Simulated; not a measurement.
# N6Th3Li6, PBE: a self-consistent calculation at fixed positions

Program: an electronic-structure code (development build), plane waves with its own PAW datasets. The cell matches entry 1527914 of the Crystallography Open Database, at 1.019 times its volume per atom.

## Input

Lengths are in Å, energies in eV and positions fractional. Keys for the starting density, mixing and convergence are left out.

```yaml
crystal:
  lattice:
    - [3.218889, 5.575279, 0.0]
    - [-3.218889, 5.575279, 0.0]
    - [0.0, 0.0, 5.581488]
  atoms:
    - { symbol: "N", position: [0.34, 0.67, 0.27] }
    - { symbol: "N", position: [0.99, 0.34, 0.27] }
    - { symbol: "N", position: [0.67, 0.99, 0.27] }
    - { symbol: "N", position: [0.66, 0.33, 0.73] }
    - { symbol: "N", position: [0.01, 0.66, 0.73] }
    - { symbol: "N", position: [0.33, 0.01, 0.73] }
    - { symbol: Th, position: [0.0, 0.0, 0.0] }
    - { symbol: Th, position: [0.3333, 0.3334, 0.02] }
    - { symbol: Th, position: [0.6667, 0.6666, 0.98] }
    - { symbol: Li, position: [0.35, 0.68, 0.63] }
    - { symbol: Li, position: [0.97, 0.35, 0.63] }
    - { symbol: Li, position: [0.68, 0.97, 0.63] }
    - { symbol: Li, position: [0.65, 0.32, 0.37] }
    - { symbol: Li, position: [0.03, 0.65, 0.37] }
    - { symbol: Li, position: [0.32, 0.03, 0.37] }
kpoints:
  mp_grid: { grid: [3, 3, 3], shift: [0.0, 0.0, 0.0] }
magnetization:
  spin_polarized: false
scf:
  occupations: { method: fermi_dirac }
  lower_state_search: "off"
hamiltonian:
  pseudopotentials: { kind: paw }
  xc: pbe
basis:
  ecutwfc: 420
```

## Result

- Free energy: -43245.3248 eV per cell, -2883.0217 eV per atom (its zero depends on the PAW datasets)
- Energy extrapolated to zero smearing: -43245.3246 eV per cell
- Valence electrons: 84
- k-points at the start of the run: 14
- Spin: not polarised

Electrons near each atom are the smooth valence density's integral over a sphere (radii in Å: N 1.02, Th 1.40, Li 1.40). The spheres may overlap, only waves up to 11 Å⁻¹ are summed, and the values aren't ionic charges.

| Atom | Electrons |
|---|---|
| N 1 | 4.73 |
| N 2 | 4.73 |
| N 3 | 4.73 |
| N 4 | 4.73 |
| N 5 | 4.73 |
| N 6 | 4.73 |
| Th 7 | 8.56 |
| Th 8 | 8.59 |
| Th 9 | 8.59 |
| Li 10 | 3.34 |
| Li 11 | 3.34 |
| Li 12 | 3.34 |
| Li 13 | 3.34 |
| Li 14 | 3.34 |
| Li 15 | 3.34 |

Long-wave Fourier components of the smooth valence density, as its integral over the cell times exp(-iG·r), in electrons:

| h k l | d, Å | Re | Im |
|---|---|---|---|
| 0 0 1 | 5.582 | 11.0 | 0.00 |
| 0 1 0 | 5.575 | -0.35 | 0.00 |
| 1 0 0 | 5.575 | -0.34 | 0.00 |
| 1 1 0 | 5.575 | -0.34 | 0.00 |
| 0 1 1 | 3.945 | -1.25 | 0.00 |
| 0 1 -1 | 3.945 | 1.55 | 0.00 |
| 1 0 1 | 3.945 | -1.25 | 0.00 |
| 1 0 -1 | 3.945 | 1.56 | 0.00 |
| 1 1 1 | 3.945 | 1.56 | 0.00 |
| 1 1 -1 | 3.945 | -1.25 | 0.00 |
| 1 -1 0 | 3.219 | -3.76 | 0.00 |
| 1 2 0 | 3.219 | -3.76 | 0.00 |
| 2 1 0 | 3.219 | -3.76 | 0.00 |
| 0 0 2 | 2.791 | -9.84 | 0.00 |

This state isn't known to be the ground state.
